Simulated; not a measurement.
# Er2Fe2Cu2S6Se, PBE: a self-consistent calculation at fixed positions

Program: an electronic-structure code (development build), plane waves with its own PAW datasets. The cell is a crystal's, with a point defect. It was generated, and needn't be a real material.

## Input

Lengths are in Å, energies in eV and positions fractional. Keys for the starting density, mixing and convergence are left out.

```yaml
crystal:
  lattice:
    - [3.902602, 0.062314, 0.018287]
    - [1.848444, -6.371168, 0.095002]
    - [-0.047025, 0.133755, -9.970692]
  atoms:
    - { symbol: Er, position: [0.998129, 0.006013, 0.019935] }
    - { symbol: Er, position: [0.024559, 0.988912, 0.490828] }
    - { symbol: Fe, position: [0.733437, 0.510433, 0.727245] }
    - { symbol: Fe, position: [0.230148, 0.468252, 0.2487] }
    - { symbol: Cu, position: [0.461559, 0.100159, 0.750309] }
    - { symbol: Cu, position: [0.539734, 0.909311, 0.267251] }
    - { symbol: S, position: [0.408165, 0.249208, 0.964418] }
    - { symbol: S, position: [0.628137, 0.749133, 0.435321] }
    - { symbol: S, position: [0.659759, 0.707442, 0.042145] }
    - { symbol: S, position: [0.363247, 0.266518, 0.556908] }
    - { symbol: S, position: [0.0295, 0.852981, 0.749707] }
    - { symbol: S, position: [0.880659, 0.14375, 0.234066] }
    - { symbol: Se, position: [0.78604, 0.442316, 0.100877] }
kpoints:
  mp_grid: { grid: [5, 3, 2], shift: [0.5, 0.0, 0.5] }
magnetization:
  spin_polarized: false
scf:
  occupations: { method: fermi_dirac }
  lower_state_search: "off"
hamiltonian:
  pseudopotentials: { kind: paw }
  xc: pbe
basis:
  ecutwfc: 420
```

## Result

- Free energy: -57262.1798 eV per cell, -4404.7831 eV per atom (its zero depends on the PAW datasets)
- Energy extrapolated to zero smearing: -57261.3731 eV per cell
- Valence electrons: 166
- k-points at the start of the run: 15
- Spin: not polarised

Electrons near each atom are the smooth valence density's integral over a sphere (radii in Å: Er 1.40, Fe 1.40, Cu 1.40, S 1.32, Se 1.40). The spheres may overlap, only waves up to 11 Å⁻¹ are summed, and the values aren't ionic charges.

| Atom | Electrons |
|---|---|
| Er 1 | 20.38 |
| Er 2 | 20.17 |
| Fe 3 | 14.76 |
| Fe 4 | 15.24 |
| Cu 5 | 18.63 |
| Cu 6 | 18.95 |
| S 7 | 5.49 |
| S 8 | 5.66 |
| S 9 | 6.09 |
| S 10 | 5.32 |
| S 11 | 5.28 |
| S 12 | 5.63 |
| Se 13 | 16.01 |

Long-wave Fourier components of the smooth valence density, as its integral over the cell times exp(-iG·r), in electrons:

| h k l | d, Å | Re | Im |
|---|---|---|---|
| 0 0 1 | 9.968 | 9.14 | -13.4 |
| 0 1 0 | 6.398 | 30.4 | -7.43 |
| 0 1 -1 | 5.452 | -21.7 | -11.6 |
| 0 1 1 | 5.319 | 0.53 | -3.96 |
| 0 0 2 | 4.984 | -15.1 | -16.7 |
| 0 1 -2 | 3.984 | 31.4 | -14.8 |
| 0 1 2 | 3.881 | 14.1 | 17.3 |
| 1 0 0 | 3.765 | 1.50 | 12.4 |
| 1 1 0 | 3.698 | -1.97 | -11.0 |
| 1 0 -1 | 3.525 | 8.34 | 17.5 |
| 1 0 1 | 3.520 | -0.19 | 4.32 |
| 1 1 -1 | 3.487 | 3.18 | -6.19 |
| 1 1 1 | 3.448 | 3.82 | -5.42 |
| 0 0 3 | 3.322 | 5.84 | -19.5 |

This state isn't known to be the ground state.
